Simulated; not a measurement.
# Li4, a composed functional: a self-consistent calculation at fixed positions

Program: an electronic-structure code (development build), plane waves with its own PAW datasets. The cell is disordered. It was generated, and needn't be a real material.

## Input

Lengths are in Å, energies in eV and positions fractional. Keys for the starting density, mixing and convergence are left out.

```yaml
crystal:
  lattice:
    - [3.751872, 0.545005, -0.755599]
    - [0.740481, 3.592815, -0.193424]
    - [-0.50616, -0.515998, 4.133305]
  atoms:
    - { symbol: Li, position: [0.60618, 0.029565, 0.032691] }
    - { symbol: Li, position: [0.321282, 0.452363, 0.605263] }
    - { symbol: Li, position: [0.961814, 0.106353, 0.691288] }
    - { symbol: Li, position: [0.251759, 0.691984, 0.134651] }
kpoints:
  mp_grid: { grid: [5, 5, 5], shift: [0.0, 0.0, 0.0] }
magnetization:
  spin_polarized: false
scf:
  occupations: { method: cold, width: 0.056 }
  lower_state_search: "off"
hamiltonian:
  pseudopotentials: { kind: paw }
  xc: { exchange: { pbe: 0.18, rpw86: 0.82 }, correlation: vwn5 }
basis:
  ecutwfc: 420
```

## Result

- Free energy: -831.4512 eV per cell, -207.8628 eV per atom (its zero depends on the PAW datasets)
- Energy extrapolated to zero smearing: -831.4512 eV per cell
- Valence electrons: 12
- k-points at the start of the run: 63
- Spin: not polarised

Electrons near each atom are the smooth valence density's integral over a sphere (radii in Å: Li 1.40). The spheres may overlap, only waves up to 11 Å⁻¹ are summed, and the values aren't ionic charges.

| Atom | Electrons |
|---|---|
| Li 1 | 2.85 |
| Li 2 | 2.85 |
| Li 3 | 2.85 |
| Li 4 | 2.84 |

Long-wave Fourier components of the smooth valence density, as its integral over the cell times exp(-iG·r), in electrons:

| h k l | d, Å | Re | Im |
|---|---|---|---|
| 0 0 1 | 3.948 | 1.10 | 1.33 |
| 1 0 0 | 3.483 | -0.53 | -2.14 |
| 0 1 0 | 3.434 | 0.92 | -0.33 |
| 1 0 -1 | 3.077 | -0.93 | -0.45 |
| 1 1 0 | 2.926 | 2.34 | 2.91 |
| 1 1 -1 | 2.817 | -1.09 | -0.06 |
| 0 1 -1 | 2.722 | -0.36 | 1.10 |
| 0 1 1 | 2.477 | 4.15 | 1.76 |
| 1 0 1 | 2.309 | -1.65 | 2.12 |
| 1 -1 0 | 2.143 | -0.80 | 3.58 |
| 1 1 1 | 2.059 | -0.41 | 1.07 |
| 1 -1 -1 | 1.981 | -2.10 | -2.99 |
| 0 0 2 | 1.974 | 0.44 | -4.44 |
| 1 0 -2 | 1.972 | -0.15 | 0.30 |

This state isn't known to be the ground state.
